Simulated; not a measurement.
# C4O8Si4, RPBE: a self-consistent calculation at fixed positions

Program: an electronic-structure code (development build), plane waves with its own PAW datasets. The cell is a known structure type with other elements put in, at an estimated volume. It was generated, and needn't be a real material.

## Input

Lengths are in Å, energies in eV and positions fractional. Keys for the starting density, mixing and convergence are left out.

```yaml
crystal:
  lattice:
    - [5.847394, 0.0, 0.0]
    - [0.0, 6.718986, 0.0]
    - [-2.617117, 0.0, 5.486885]
  atoms:
    - { symbol: C, position: [0.15, 0.99, 0.0] }
    - { symbol: C, position: [0.85, 0.49, 0.5] }
    - { symbol: C, position: [0.85, 0.01, 0.0] }
    - { symbol: C, position: [0.15, 0.51, 0.5] }
    - { symbol: O, position: [0.17, 0.1, 0.83] }
    - { symbol: O, position: [0.83, 0.6, 0.67] }
    - { symbol: O, position: [0.83, 0.9, 0.17] }
    - { symbol: O, position: [0.17, 0.4, 0.33] }
    - { symbol: O, position: [0.32, 0.88, 0.2] }
    - { symbol: O, position: [0.68, 0.38, 0.3] }
    - { symbol: O, position: [0.68, 0.12, 0.8] }
    - { symbol: O, position: [0.32, 0.62, 0.7] }
    - { symbol: Si, position: [0.43, 0.12, 0.81] }
    - { symbol: Si, position: [0.57, 0.62, 0.69] }
    - { symbol: Si, position: [0.57, 0.88, 0.19] }
    - { symbol: Si, position: [0.43, 0.38, 0.31] }
kpoints:
  mp_grid: { grid: [4, 3, 4], shift: [0.5, 0.0, 0.0] }
magnetization:
  spin_polarized: false
scf:
  occupations: { method: methfessel_paxton, width: 0.0679 }
  lower_state_search: "off"
hamiltonian:
  pseudopotentials: { kind: paw }
  xc: rpbe
basis:
  ecutwfc: 420
```

## Result

- Free energy: -8092.7707 eV per cell, -505.7982 eV per atom (its zero depends on the PAW datasets)
- Energy extrapolated to zero smearing: -8092.7711 eV per cell
- Valence electrons: 80
- k-points at the start of the run: 16
- Spin: not polarised

Electrons near each atom are the smooth valence density's integral over a sphere (radii in Å: C 1.06, O 0.95, Si 1.40). The spheres may overlap, only waves up to 11 Å⁻¹ are summed, and the values aren't ionic charges.

| Atom | Electrons |
|---|---|
| C 1 | 4.71 |
| C 2 | 4.71 |
| C 3 | 4.71 |
| C 4 | 4.71 |
| O 5 | 6.07 |
| O 6 | 6.07 |
| O 7 | 6.07 |
| O 8 | 6.07 |
| O 9 | 6.03 |
| O 10 | 6.03 |
| O 11 | 6.03 |
| O 12 | 6.03 |
| Si 13 | 6.06 |
| Si 14 | 6.06 |
| Si 15 | 6.06 |
| Si 16 | 6.06 |

Long-wave Fourier components of the smooth valence density, as its integral over the cell times exp(-iG·r), in electrons:

| h k l | d, Å | Re | Im |
|---|---|---|---|
| 1 0 0 | 5.278 | -0.34 | 0.00 |
| 0 1 1 | 4.250 | 26.2 | 0.00 |
| 0 1 -1 | 4.250 | 26.2 | 0.00 |
| 1 1 0 | 4.150 | 0.43 | 0.00 |
| 1 -1 0 | 4.150 | -0.43 | 0.00 |
| 1 1 -1 | 4.031 | 4.63 | 0.00 |
| 1 -1 -1 | 4.031 | 4.63 | 0.00 |
| 0 2 0 | 3.360 | 16.7 | 0.00 |
| 1 0 -2 | 3.025 | 4.26 | 0.00 |
| 1 1 1 | 2.875 | 6.27 | 0.00 |
| 1 -1 1 | 2.875 | 6.27 | 0.00 |
| 0 2 1 | 2.865 | 33.5 | 0.00 |
| 0 2 -1 | 2.865 | -33.5 | 0.00 |
| 1 2 0 | 2.834 | 6.49 | 0.00 |

This state isn't known to be the ground state.
